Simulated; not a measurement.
# Cr2P2, r2SCAN +U: a self-consistent calculation at fixed positions

Program: an electronic-structure code (development build), plane waves with its own PAW datasets. The cell is a known structure type with other elements put in, at an estimated volume. It was generated, and needn't be a real material.

## Input

Lengths are in Å, energies in eV and positions fractional. Keys for the starting density, mixing and convergence are left out.

```yaml
crystal:
  lattice:
    - [2.53073252, 2.53073252, 0.0]
    - [-2.53073252, 2.53073252, 0.0]
    - [0.0, 0.0, 5.06146503]
  atoms:
    - { symbol: Cr, position: [0.0, 0.0, 0.0], spin: 3.0 }
    - { symbol: Cr, position: [0.5, 0.5, 0.5], spin: 3.0 }
    - { symbol: P, position: [0.0, 0.0, 0.5] }
    - { symbol: P, position: [0.5, 0.5, 0.0] }
kpoints:
  mp_grid: { grid: [5, 5, 4], shift: [0.5, 0.5, 0.0] }
magnetization:
  spin_polarized: true
scf:
  occupations: { method: fermi_dirac }
hamiltonian:
  pseudopotentials: { kind: paw }
  xc: r2scan
  hubbard:
    projectors: all-electron-ortho-atomic
    sites: [{ species: Cr, l: d, u_eff: 4.87 }]
basis:
  ecutwfc: 500
```

## Result

- Free energy: -8280.2714 eV per cell, -2070.0679 eV per atom (its zero depends on the PAW datasets)
- Energy extrapolated to zero smearing: -8280.2394 eV per cell
- Valence electrons: 38
- k-points at the start of the run: 18
- Spin: collinear
- Total spin moment of the cell: about 6.2 μB

Electrons near each atom are the smooth valence density's integral over a sphere (radii in Å: Cr 1.40, P 1.39). The spheres may overlap, only waves up to 11 Å⁻¹ are summed, and the values aren't ionic charges. The spin moments are the program's own, from other spheres that don't overlap.

| Atom | Electrons | Spin moment, μB |
|---|---|---|
| Cr 1 | 13.22 | 3.49 |
| Cr 2 | 13.22 | 3.49 |
| P 3 | 4.67 | -0.53 |
| P 4 | 4.67 | -0.53 |

Long-wave Fourier components of the smooth valence density, as the integral over the cell of the density times exp(-iG·r), in electrons:

| h k l | d, Å | Re | Im |
|---|---|---|---|
| 0 1 1 | 2.922 | 15.0 | 0.00 |
| 0 1 -1 | 2.922 | 15.0 | 0.00 |
| 1 0 1 | 2.922 | 15.0 | 0.00 |
| 1 0 -1 | 2.922 | 15.0 | 0.00 |
| 1 1 0 | 2.531 | 18.8 | 0.00 |
| 1 -1 0 | 2.531 | 18.8 | 0.00 |
| 0 0 2 | 2.531 | 18.8 | 0.00 |
| 0 2 0 | 1.790 | 11.8 | 0.00 |
| 2 0 0 | 1.790 | 11.8 | 0.00 |
| 1 1 2 | 1.790 | 11.8 | 0.00 |
| 1 1 -2 | 1.790 | 11.8 | 0.00 |
| 1 -1 2 | 1.790 | 11.8 | 0.00 |
| 1 -1 -2 | 1.790 | 11.8 | 0.00 |
| 1 2 1 | 1.526 | 9.77 | 0.00 |

This state isn't known to be the ground state.
